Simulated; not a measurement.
# TaCuN2, PBE +U with spin-orbit coupling: a self-consistent calculation at fixed positions

Program: an electronic-structure code (development build), plane waves with its own PAW datasets. The cell is strained, with displaced atoms. It was generated, and needn't be a real material.

## Input

Lengths are in Å, energies in eV and positions fractional. Keys for the starting density, mixing and convergence are left out.

```yaml
crystal:
  lattice:
    - [3.207518, -0.011201, -0.018082]
    - [-1.61346, 2.822858, 0.01127]
    - [-0.027048, -1.873398, 5.956902]
  atoms:
    - { symbol: Ta, position: [0.488467, 0.986864, 0.494403] }
    - { symbol: Cu, position: [0.948077, 0.980235, 0.970579] }
    - { symbol: "N", position: [0.084035, 0.234041, 0.339794] }
    - { symbol: "N", position: [0.899567, 0.761775, 0.646428] }
kpoints:
  mp_grid: { grid: [7, 7, 3], shift: [0.5, 0.0, 0.0] }
magnetization:
  noncollinear: true
  spin_orbit: true
scf:
  occupations: { method: fermi_dirac, width: 0.0317 }
hamiltonian:
  pseudopotentials: { kind: paw_fr }
  xc: pbe
  hubbard:
    projectors: all-electron-ortho-atomic
    sites: [{ species: Ta, l: d, u_eff: 3.92 }]
basis:
  ecutwfc: 420
```

## Result

- Free energy: -17345.5597 eV per cell, -4336.3899 eV per atom (its zero depends on the PAW datasets)
- Energy extrapolated to zero smearing: -17345.5597 eV per cell
- Valence electrons: 42
- k-points at the start of the run: 74
- Spin: spinor wavefunctions, with every site's spin moment under 0.01 μB

Electrons near each atom are the smooth valence density's integral over a sphere (radii in Å: Ta 1.40, Cu 1.40, N 1.02). The spheres may overlap, only waves up to 11 Å⁻¹ are summed, and the values aren't ionic charges.

| Atom | Electrons |
|---|---|
| Ta 1 | 11.61 |
| Cu 2 | 18.41 |
| N 3 | 5.07 |
| N 4 | 5.14 |

Eigenvalues of the Hubbard occupation matrices (spin and orbital together):

- Ta 1 5d: 0.21 0.21 0.24 0.24 0.24 0.24 0.40 0.40 0.42 0.42

Long-wave Fourier components of the smooth valence density, as its integral over the cell times exp(-iG·r), in electrons:

| h k l | d, Å | Re | Im |
|---|---|---|---|
| 0 0 1 | 5.958 | 1.53 | 2.62 |
| 0 0 2 | 2.979 | 17.5 | 5.51 |
| 0 1 -1 | 2.782 | 13.2 | -1.30 |
| 1 -1 0 | 2.767 | 11.9 | 3.01 |
| 1 0 0 | 2.742 | 12.9 | 4.32 |
| 0 1 0 | 2.688 | 19.8 | 2.18 |
| 1 0 -1 | 2.660 | 18.8 | 2.12 |
| 1 -1 1 | 2.660 | 20.0 | 5.46 |
| 0 1 -2 | 2.381 | 11.9 | -2.69 |
| 1 -1 -1 | 2.381 | 12.1 | 0.01 |
| 1 0 1 | 2.350 | 10.7 | 6.29 |
| 0 1 1 | 2.214 | 3.16 | 3.02 |
| 1 0 -2 | 2.204 | 4.11 | -0.41 |
| 1 -1 2 | 2.191 | 1.41 | 5.78 |

This state isn't known to be the ground state.
